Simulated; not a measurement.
# NdCl6LiCs2, LDA +U: a self-consistent calculation at fixed positions

Program: an electronic-structure code (development build), plane waves with its own PAW datasets. The cell is a known structure type with other elements put in, at an estimated volume. It was generated, and needn't be a real material.

## Input

Lengths are in Å, energies in eV and positions fractional. Keys for the starting density, mixing and convergence are left out.

```yaml
crystal:
  lattice:
    - [0.0, 5.3288779, 5.3288779]
    - [5.3288779, 0.0, 5.3288779]
    - [5.3288779, 5.3288779, 0.0]
  atoms:
    - { symbol: Nd, position: [0.0, 0.0, 0.0] }
    - { symbol: Cl, position: [0.74954, 0.25046, 0.25046] }
    - { symbol: Cl, position: [0.25046, 0.74954, 0.25046] }
    - { symbol: Cl, position: [0.25046, 0.74954, 0.74954] }
    - { symbol: Cl, position: [0.74954, 0.25046, 0.74954] }
    - { symbol: Cl, position: [0.25046, 0.25046, 0.74954] }
    - { symbol: Cl, position: [0.74954, 0.74954, 0.25046] }
    - { symbol: Li, position: [0.5, 0.5, 0.5] }
    - { symbol: Cs, position: [0.25, 0.25, 0.25] }
    - { symbol: Cs, position: [0.75, 0.75, 0.75] }
kpoints:
  mp_grid: { grid: [3, 3, 3], shift: [0.0, 0.0, 0.0] }
magnetization:
  spin_polarized: true
scf:
  occupations: { method: gaussian, width: 0.2614 }
  lower_state_search: standard
hamiltonian:
  pseudopotentials: { kind: paw }
  xc: lda
  hubbard:
    projectors: all-electron-ortho-atomic
    sites:
      - { species: Nd, l: f, u_eff: 7.17 }
      - { species: Cl, l: p, u_eff: 0.0 }
    v: [{ species: [Nd, Cl], l: [f, p], v: 0.32, r_cut: 3.203 }]
basis:
  ecutwfc: 420
```

## Result

- Free energy: -24639.6816 eV per cell, -2463.9682 eV per atom (its zero depends on the PAW datasets)
- Energy extrapolated to zero smearing: -24639.6816 eV per cell
- Valence electrons: 77
- k-points at the start of the run: 14 (the crystal's symmetry wasn't imposed)
- Spin: collinear
- Total spin moment of the cell: about -3.0 μB

Electrons near each atom are the smooth valence density's integral over a sphere (radii in Å: Nd 1.40, Cl 1.28, Li 1.40, Cs 1.40). The spheres may overlap, only waves up to 11 Å⁻¹ are summed, and the values aren't ionic charges. The spin moments are the program's own, from other spheres that don't overlap.

| Atom | Electrons | Spin moment, μB |
|---|---|---|
| Nd 1 | 11.48 | -2.95 |
| Cl 2 | 6.20 | 0.01 |
| Cl 3 | 6.20 | 0.01 |
| Cl 4 | 6.20 | 0.01 |
| Cl 5 | 6.20 | 0.01 |
| Cl 6 | 6.20 | 0.01 |
| Cl 7 | 6.20 | 0.01 |
| Li 8 | 2.48 | 0.00 |
| Cs 9 | 6.66 | 0.00 |
| Cs 10 | 6.66 | 0.00 |

Long-wave Fourier components of the smooth valence density, as its integral over the cell times exp(-iG·r), in electrons:

| h k l | d, Å | Re | Im |
|---|---|---|---|
| 0 0 1 | 6.153 | 8.59 | 0.00 |
| 0 1 0 | 6.153 | 8.59 | 0.00 |
| 1 0 0 | 6.153 | 8.59 | 0.00 |
| 1 1 1 | 6.153 | 8.59 | 0.00 |
| 0 1 1 | 5.329 | 12.0 | 0.00 |
| 1 0 1 | 5.329 | 12.0 | 0.00 |
| 1 1 0 | 5.329 | 12.0 | 0.00 |
| 1 2 1 | 3.768 | 9.67 | 0.00 |
| 2 1 1 | 3.768 | 9.67 | 0.00 |
| 0 1 -1 | 3.768 | 9.67 | 0.00 |
| 1 0 -1 | 3.768 | 9.67 | 0.00 |
| 1 1 2 | 3.768 | 9.67 | 0.00 |
| 1 -1 0 | 3.768 | 9.67 | 0.00 |
| 0 1 2 | 3.213 | 5.21 | 0.00 |

This state isn't known to be the ground state. An open f shell has many self-consistent states, and a run often ends in a higher one.
